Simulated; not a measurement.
# Tm2O2Cl2, PBE0: a self-consistent calculation at fixed positions

Program: an electronic-structure code (development build), plane waves with its own PAW datasets. The cell is a known structure type with other elements put in, at an estimated volume. It was generated, and needn't be a real material.

## Input

Lengths are in Å, energies in eV and positions fractional. Keys for the starting density, mixing and convergence are left out.

```yaml
crystal:
  lattice:
    - [3.829042, 0.0, 0.0]
    - [0.0, 3.829042, 0.0]
    - [0.0, 0.0, 6.471994]
  atoms:
    - { symbol: Tm, position: [0.0, 0.5, 0.18] }
    - { symbol: Tm, position: [0.5, 0.0, 0.82] }
    - { symbol: O, position: [0.0, 0.0, 0.0] }
    - { symbol: O, position: [0.5, 0.5, 0.0] }
    - { symbol: Cl, position: [0.0, 0.5, 0.64] }
    - { symbol: Cl, position: [0.5, 0.0, 0.36] }
kpoints:
  mp_grid: { grid: [3, 3, 2], shift: [0, 0, 0] }
magnetization:
  spin_polarized: false
scf:
  occupations: { method: fermi_dirac }
hamiltonian:
  pseudopotentials: { kind: paw }
  xc: pbe0
basis:
  ecutwfc: 420
```

## Result

The hybrid ran on the mesh above. Its free energy and density were then corrected to a 5×5×3 mesh, by adding the change that a PBE run showed between the two meshes.

- Free energy: -29121.6188 eV per cell, -4853.6031 eV per atom (its zero depends on the PAW datasets)
- Valence electrons: 72
- k-points at the start of the run: 6
- Spin: not polarised

Electrons near each atom are the smooth valence density's integral over a sphere (radii in Å: Tm 1.40, O 0.95, Cl 1.28). The spheres may overlap, only waves up to 11 Å⁻¹ are summed, and the values aren't ionic charges.

| Atom | Electrons |
|---|---|
| Tm 1 | 20.79 |
| Tm 2 | 20.79 |
| O 3 | 5.80 |
| O 4 | 5.80 |
| Cl 5 | 6.33 |
| Cl 6 | 6.33 |

Long-wave Fourier components of the smooth valence density, as its integral over the cell times exp(-iG·r), in electrons:

| h k l | d, Å | Re | Im |
|---|---|---|---|
| 0 0 1 | 6.472 | 21.4 | 0.00 |
| 0 1 1 | 3.296 | 0.00 | 23.5 |
| 0 1 -1 | 3.296 | 0.00 | -23.5 |
| 1 0 1 | 3.296 | 0.00 | -23.5 |
| 1 0 -1 | 3.296 | 0.00 | 23.5 |
| 0 0 2 | 3.236 | -12.5 | 0.00 |
| 1 1 0 | 2.708 | -26.8 | 0.00 |
| 1 -1 0 | 2.708 | -26.8 | 0.00 |
| 1 1 1 | 2.498 | -0.49 | 0.00 |
| 1 1 -1 | 2.498 | -0.49 | 0.00 |
| 1 -1 1 | 2.498 | -0.49 | 0.00 |
| 1 -1 -1 | 2.498 | -0.49 | 0.00 |
| 0 1 2 | 2.472 | 0.00 | 26.2 |
| 0 1 -2 | 2.472 | 0.00 | -26.2 |

This state isn't known to be the ground state.
